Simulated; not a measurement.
# Ti2N2Br2F, PBE0: a self-consistent calculation at fixed positions

Program: an electronic-structure code (development build), plane waves with its own PAW datasets. The cell is a crystal's, with a point defect. It was generated, and needn't be a real material.

## Input

Lengths are in Å, energies in eV and positions fractional. Keys for the starting density, mixing and convergence are left out.

```yaml
crystal:
  lattice:
    - [3.894396, -0.030668, -0.037899]
    - [-0.026154, 3.281636, -0.039184]
    - [-0.080411, -0.097486, 8.675216]
  atoms:
    - { symbol: Ti, position: [0.995236, 0.485439, 0.074047] }
    - { symbol: Ti, position: [0.487553, 0.974667, 0.919551] }
    - { symbol: "N", position: [0.960252, 0.019207, 0.958171] }
    - { symbol: "N", position: [0.474859, 0.492497, 0.050868] }
    - { symbol: Br, position: [0.042811, 0.030612, 0.330415] }
    - { symbol: Br, position: [0.489285, 0.482127, 0.676191] }
    - { symbol: F, position: [0.500736, 0.111211, 0.466809] }
kpoints:
  mp_grid: { grid: [3, 4, 1], shift: [0, 0, 0] }
magnetization:
  spin_polarized: false
scf:
  occupations: { method: fermi_dirac }
hamiltonian:
  pseudopotentials: { kind: paw }
  xc: pbe0
basis:
  ecutwfc: 420
```

## Result

The hybrid ran on the mesh above. Its free energy and density were then corrected to a 5×6×2 mesh, by adding the change that a PBE run showed between the two meshes.

- Free energy: -12148.1089 eV per cell, -1735.4441 eV per atom (its zero depends on the PAW datasets)
- Valence electrons: 55
- k-points at the start of the run: 7
- Spin: not polarised

Electrons near each atom are the smooth valence density's integral over a sphere (radii in Å: Ti 1.40, N 1.02, Br 1.40, F 0.96). The spheres may overlap, only waves up to 11 Å⁻¹ are summed, and the values aren't ionic charges.

| Atom | Electrons |
|---|---|
| Ti 1 | 11.92 |
| Ti 2 | 11.66 |
| N 3 | 5.20 |
| N 4 | 5.11 |
| Br 5 | 6.02 |
| Br 6 | 6.10 |
| F 7 | 6.66 |

Long-wave Fourier components of the smooth valence density, as its integral over the cell times exp(-iG·r), in electrons:

| h k l | d, Å | Re | Im |
|---|---|---|---|
| 0 0 1 | 8.672 | 16.2 | -1.14 |
| 0 0 2 | 4.336 | 17.8 | 2.70 |
| 1 0 0 | 3.893 | -6.25 | -1.33 |
| 1 0 -1 | 3.578 | 6.50 | 11.0 |
| 1 0 1 | 3.527 | 5.13 | -9.83 |
| 0 1 0 | 3.281 | 4.10 | -4.72 |
| 0 1 -1 | 3.092 | -2.60 | 0.97 |
| 0 1 1 | 3.045 | -6.02 | 6.37 |
| 1 0 -2 | 2.925 | -4.27 | 6.53 |
| 0 0 3 | 2.891 | 6.91 | -3.82 |
| 1 0 2 | 2.870 | -3.79 | -5.18 |
| 0 1 -2 | 2.646 | 3.21 | -21.7 |
| 0 1 2 | 2.587 | 3.71 | 15.5 |
| 1 -1 0 | 2.529 | -6.52 | -0.94 |

This state isn't known to be the ground state.
